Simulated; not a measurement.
# Nb6In4, PBE: a self-consistent calculation at fixed positions

Program: an electronic-structure code (development build), plane waves with its own PAW datasets. The cell is disordered. It was generated, and needn't be a real material.

## Input

Lengths are in Å, energies in eV and positions fractional. Keys for the starting density, mixing and convergence are left out.

```yaml
crystal:
  lattice:
    - [7.370702, -0.355486, -0.733052]
    - [0.122995, 5.878252, 0.186315]
    - [0.914351, 0.679359, 5.057126]
  atoms:
    - { symbol: Nb, position: [0.42703, 0.794513, 0.517475] }
    - { symbol: Nb, position: [0.685724, 0.935112, 0.872871] }
    - { symbol: Nb, position: [0.540326, 0.296811, 0.176983] }
    - { symbol: Nb, position: [0.310601, 0.234965, 0.75266] }
    - { symbol: In, position: [0.841251, 0.056612, 0.353972] }
    - { symbol: In, position: [0.259357, 0.788187, 0.049932] }
    - { symbol: In, position: [0.163222, 0.282358, 0.261691] }
    - { symbol: In, position: [0.911093, 0.654717, 0.193844] }
    - { symbol: Nb, position: [0.055749, 0.611686, 0.686754] }
    - { symbol: Nb, position: [0.690383, 0.433084, 0.635181] }
kpoints:
  mp_grid: { grid: [3, 3, 4], shift: [0.5, 0.0, 0.0] }
magnetization:
  spin_polarized: false
scf:
  occupations: { method: fermi_dirac }
  lower_state_search: "off"
hamiltonian:
  pseudopotentials: { kind: paw }
  xc: pbe
basis:
  ecutwfc: 420
```

## Result

- Free energy: -49698.2282 eV per cell, -4969.8228 eV per atom (its zero depends on the PAW datasets)
- Energy extrapolated to zero smearing: -49698.0617 eV per cell
- Valence electrons: 130
- k-points at the start of the run: 19
- Spin: not polarised

Electrons near each atom are the smooth valence density's integral over a sphere (radii in Å: Nb 1.40, In 1.40). The spheres may overlap, only waves up to 11 Å⁻¹ are summed, and the values aren't ionic charges.

| Atom | Electrons |
|---|---|
| Nb 1 | 11.16 |
| Nb 2 | 11.15 |
| Nb 3 | 11.22 |
| Nb 4 | 11.23 |
| In 5 | 11.70 |
| In 6 | 11.69 |
| In 7 | 11.70 |
| In 8 | 11.84 |
| Nb 9 | 11.27 |
| Nb 10 | 11.29 |

Long-wave Fourier components of the smooth valence density, as its integral over the cell times exp(-iG·r), in electrons:

| h k l | d, Å | Re | Im |
|---|---|---|---|
| 1 0 0 | 7.389 | -2.09 | -1.19 |
| 0 1 0 | 5.796 | -2.79 | 1.30 |
| 0 0 1 | 5.096 | -2.53 | -5.38 |
| 1 -1 0 | 4.659 | -7.78 | -5.47 |
| 1 1 0 | 4.468 | -8.24 | 13.3 |
| 1 0 1 | 4.359 | 0.86 | -15.7 |
| 0 1 1 | 4.193 | -1.27 | 0.23 |
| 1 0 -1 | 4.049 | -2.18 | 4.79 |
| 1 1 1 | 3.701 | -2.37 | 4.52 |
| 2 0 0 | 3.695 | -11.8 | 0.54 |
| 1 -1 -1 | 3.595 | -3.70 | -1.76 |
| 0 1 -1 | 3.543 | 10.5 | 7.67 |
| 1 -1 1 | 3.301 | 1.37 | -12.7 |
| 2 -1 0 | 3.178 | 0.90 | 3.72 |

This state isn't known to be the ground state.
